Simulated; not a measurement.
# P3Ti6, r2SCAN: a self-consistent calculation at fixed positions

Program: an electronic-structure code (development build), plane waves with its own PAW datasets. The cell is a known structure type with other elements put in, at an estimated volume. It was generated, and needn't be a real material.

## Input

Lengths are in Å, energies in eV and positions fractional. Keys for the starting density, mixing and convergence are left out.

```yaml
crystal:
  lattice:
    - [3.11828632, 5.40102675, 0.0]
    - [-3.11828632, 5.40102675, 0.0]
    - [0.0, 0.0, 3.59994661]
  atoms:
    - { symbol: P, position: [0.3333, 0.3334, 0.0] }
    - { symbol: P, position: [0.6667, 0.6666, 0.0] }
    - { symbol: Ti, position: [0.2575, 0.7425, 0.0] }
    - { symbol: Ti, position: [0.7425, 0.0, 0.0] }
    - { symbol: Ti, position: [0.0, 0.2575, 0.0] }
    - { symbol: Ti, position: [0.5957, 0.4043, 0.5] }
    - { symbol: Ti, position: [0.4043, 0.0, 0.5] }
    - { symbol: Ti, position: [0.0, 0.5957, 0.5] }
    - { symbol: P, position: [0.0, 0.0, 0.5] }
kpoints:
  mp_grid: { grid: [4, 4, 5], shift: [0.0, 0.0, 0.5] }
magnetization:
  spin_polarized: false
scf:
  occupations: { method: fermi_dirac }
  lower_state_search: "off"
hamiltonian:
  pseudopotentials: { kind: paw }
  xc: r2scan
basis:
  ecutwfc: 500
```

## Result

- Free energy: -17313.1786 eV per cell, -1923.6865 eV per atom (its zero depends on the PAW datasets)
- Energy extrapolated to zero smearing: -17313.0989 eV per cell
- Valence electrons: 87
- k-points at the start of the run: 21
- Spin: not polarised

Electrons near each atom are the smooth valence density's integral over a sphere (radii in Å: P 1.39, Ti 1.40). The spheres may overlap, only waves up to 11 Å⁻¹ are summed, and the values aren't ionic charges.

| Atom | Electrons |
|---|---|
| P 1 | 5.23 |
| P 2 | 5.23 |
| Ti 3 | 11.58 |
| Ti 4 | 11.58 |
| Ti 5 | 11.58 |
| Ti 6 | 11.17 |
| Ti 7 | 11.16 |
| Ti 8 | 11.17 |
| P 9 | 5.40 |

Long-wave Fourier components of the smooth valence density, as its integral over the cell times exp(-iG·r), in electrons:

| h k l | d, Å | Re | Im |
|---|---|---|---|
| 0 1 0 | 5.401 | 2.65 | 0.00 |
| 1 0 0 | 5.401 | 2.65 | 0.00 |
| 1 1 0 | 5.401 | 2.65 | 0.00 |
| 0 0 1 | 3.600 | 2.61 | 0.00 |
| 1 -1 0 | 3.118 | -12.2 | 0.28 |
| 1 2 0 | 3.118 | -12.2 | 0.28 |
| 2 1 0 | 3.118 | -12.2 | -0.28 |
| 0 1 1 | 2.995 | 7.77 | 0.00 |
| 0 1 -1 | 2.995 | 7.77 | 0.00 |
| 1 0 1 | 2.995 | 7.77 | 0.00 |
| 1 0 -1 | 2.995 | 7.77 | 0.00 |
| 1 1 1 | 2.995 | 7.77 | 0.00 |
| 1 1 -1 | 2.995 | 7.77 | 0.00 |
| 0 2 0 | 2.700 | 4.77 | 0.00 |

This state isn't known to be the ground state.
